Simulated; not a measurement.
# Br3Ba, a composed functional: a self-consistent calculation at fixed positions

Program: an electronic-structure code (development build), plane waves with its own PAW datasets. The cell is a known structure type with other elements put in, then strained and with its atoms displaced. It was generated, and needn't be a real material.

## Input

Lengths are in Å, energies in eV and positions fractional. Keys for the starting density, mixing and convergence are left out.

```yaml
crystal:
  lattice:
    - [3.793515, -0.056867, -0.042315]
    - [-1.946006, 3.355395, 0.033497]
    - [-0.103627, 0.034893, 9.332214]
  atoms:
    - { symbol: Br, position: [0.982669, 0.00535, 0.996518] }
    - { symbol: Br, position: [0.338237, 0.680462, 0.327636] }
    - { symbol: Br, position: [0.655556, 0.330019, 0.657652] }
    - { symbol: Ba, position: [0.006032, 0.008538, 0.501038] }
kpoints:
  mp_grid: { grid: [6, 5, 2], shift: [0.5, 0.5, 0.0] }
magnetization:
  spin_polarized: false
scf:
  occupations: { method: fermi_dirac }
  lower_state_search: "off"
hamiltonian:
  pseudopotentials: { kind: paw }
  xc:
    exchange: { pbe: { weight: 1.0, kappa: 0.553, mu: 0.2153 } }
    correlation: lda
basis:
  ecutwfc: 420
```

## Result

- Free energy: -14448.6873 eV per cell, -3612.1718 eV per atom (its zero depends on the PAW datasets)
- Energy extrapolated to zero smearing: -14448.6127 eV per cell
- Valence electrons: 31
- k-points at the start of the run: 30
- Spin: not polarised

Electrons near each atom are the smooth valence density's integral over a sphere (radii in Å: Br 1.40, Ba 1.40). The spheres may overlap, only waves up to 11 Å⁻¹ are summed, and the values aren't ionic charges.

| Atom | Electrons |
|---|---|
| Br 1 | 5.76 |
| Br 2 | 6.36 |
| Br 3 | 6.45 |
| Ba 4 | 7.87 |

Long-wave Fourier components of the smooth valence density, as its integral over the cell times exp(-iG·r), in electrons:

| h k l | d, Å | Re | Im |
|---|---|---|---|
| 0 0 1 | 9.330 | -8.82 | -0.12 |
| 0 0 2 | 4.665 | 6.33 | -0.28 |
| 1 -1 0 | 3.337 | 4.02 | 0.36 |
| 0 1 0 | 3.326 | 4.36 | -0.23 |
| 1 0 0 | 3.253 | 3.59 | 0.13 |
| 1 -1 -1 | 3.165 | -3.90 | 0.27 |
| 0 1 1 | 3.140 | 5.57 | 0.28 |
| 0 1 -1 | 3.126 | -4.10 | 0.28 |
| 1 -1 1 | 3.119 | 5.46 | 1.08 |
| 0 0 3 | 3.110 | 5.31 | 1.14 |
| 1 0 -1 | 3.086 | 5.41 | 0.21 |
| 1 0 1 | 3.057 | -3.37 | 0.37 |
| 1 -1 -2 | 2.744 | 10.2 | 0.12 |
| 0 1 2 | 2.717 | 2.30 | -0.33 |

This state isn't known to be the ground state.
